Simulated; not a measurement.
# Mg4Pt2Si2, PBE: a self-consistent calculation at fixed positions

Program: an electronic-structure code (development build), plane waves with its own PAW datasets. The cell matches entry 9007784 of the Crystallography Open Database, at 0.974 times its volume per atom.

## Input

Lengths are in Å, energies in eV and positions fractional. Keys for the starting density, mixing and convergence are left out.

```yaml
crystal:
  lattice:
    - [2.108123, 3.651374, 0.0]
    - [-2.108123, 3.651374, 0.0]
    - [0.0, 0.0, 8.466189]
  atoms:
    - { symbol: Mg, position: [0.33333, 0.33334, 0.5782] }
    - { symbol: Mg, position: [0.66666, 0.66667, 0.0782] }
    - { symbol: Mg, position: [0.33333, 0.33334, 0.9218] }
    - { symbol: Mg, position: [0.66667, 0.66667, 0.4218] }
    - { symbol: Pt, position: [0.33333, 0.33334, 0.25] }
    - { symbol: Pt, position: [0.66666, 0.66667, 0.75] }
    - { symbol: Si, position: [0.0, 0.0, 0.25] }
    - { symbol: Si, position: [0.0, 0.0, 0.75] }
kpoints:
  mp_grid: { grid: [5, 5, 2], shift: [0.0, 0.0, 0.5] }
magnetization:
  spin_polarized: false
scf:
  occupations: { method: fermi_dirac, width: 0.0916 }
  lower_state_search: "off"
hamiltonian:
  pseudopotentials: { kind: paw }
  xc: pbe
basis:
  ecutwfc: 420
```

## Result

- Free energy: -34017.5561 eV per cell, -4252.1945 eV per atom (its zero depends on the PAW datasets)
- Energy extrapolated to zero smearing: -34017.5153 eV per cell
- Valence electrons: 84
- k-points at the start of the run: 5
- Spin: not polarised

Electrons near each atom are the smooth valence density's integral over a sphere (radii in Å: Mg 1.40, Pt 1.40, Si 1.40). The spheres may overlap, only waves up to 11 Å⁻¹ are summed, and the values aren't ionic charges.

| Atom | Electrons |
|---|---|
| Mg 1 | 9.18 |
| Mg 2 | 9.18 |
| Mg 3 | 9.18 |
| Mg 4 | 9.18 |
| Pt 5 | 17.29 |
| Pt 6 | 17.29 |
| Si 7 | 3.60 |
| Si 8 | 3.60 |

Long-wave Fourier components of the smooth valence density, as its integral over the cell times exp(-iG·r), in electrons:

| h k l | d, Å | Re | Im |
|---|---|---|---|
| 0 0 2 | 4.233 | -13.9 | 0.00 |
| 0 1 0 | 3.651 | -24.8 | 0.00 |
| 1 0 0 | 3.651 | -24.8 | 0.00 |
| 1 1 0 | 3.651 | -24.8 | 0.00 |
| 0 1 1 | 3.353 | -8.53 | 0.00 |
| 0 1 -1 | 3.353 | 8.53 | 0.00 |
| 1 0 1 | 3.353 | -8.53 | 0.00 |
| 1 0 -1 | 3.353 | 8.53 | 0.00 |
| 1 1 1 | 3.353 | 8.53 | 0.00 |
| 1 1 -1 | 3.353 | -8.53 | 0.00 |
| 0 1 2 | 2.765 | 0.79 | 0.00 |
| 0 1 -2 | 2.765 | 0.79 | 0.00 |
| 1 0 2 | 2.765 | 0.79 | 0.00 |
| 1 0 -2 | 2.765 | 0.79 | 0.00 |

This state isn't known to be the ground state.
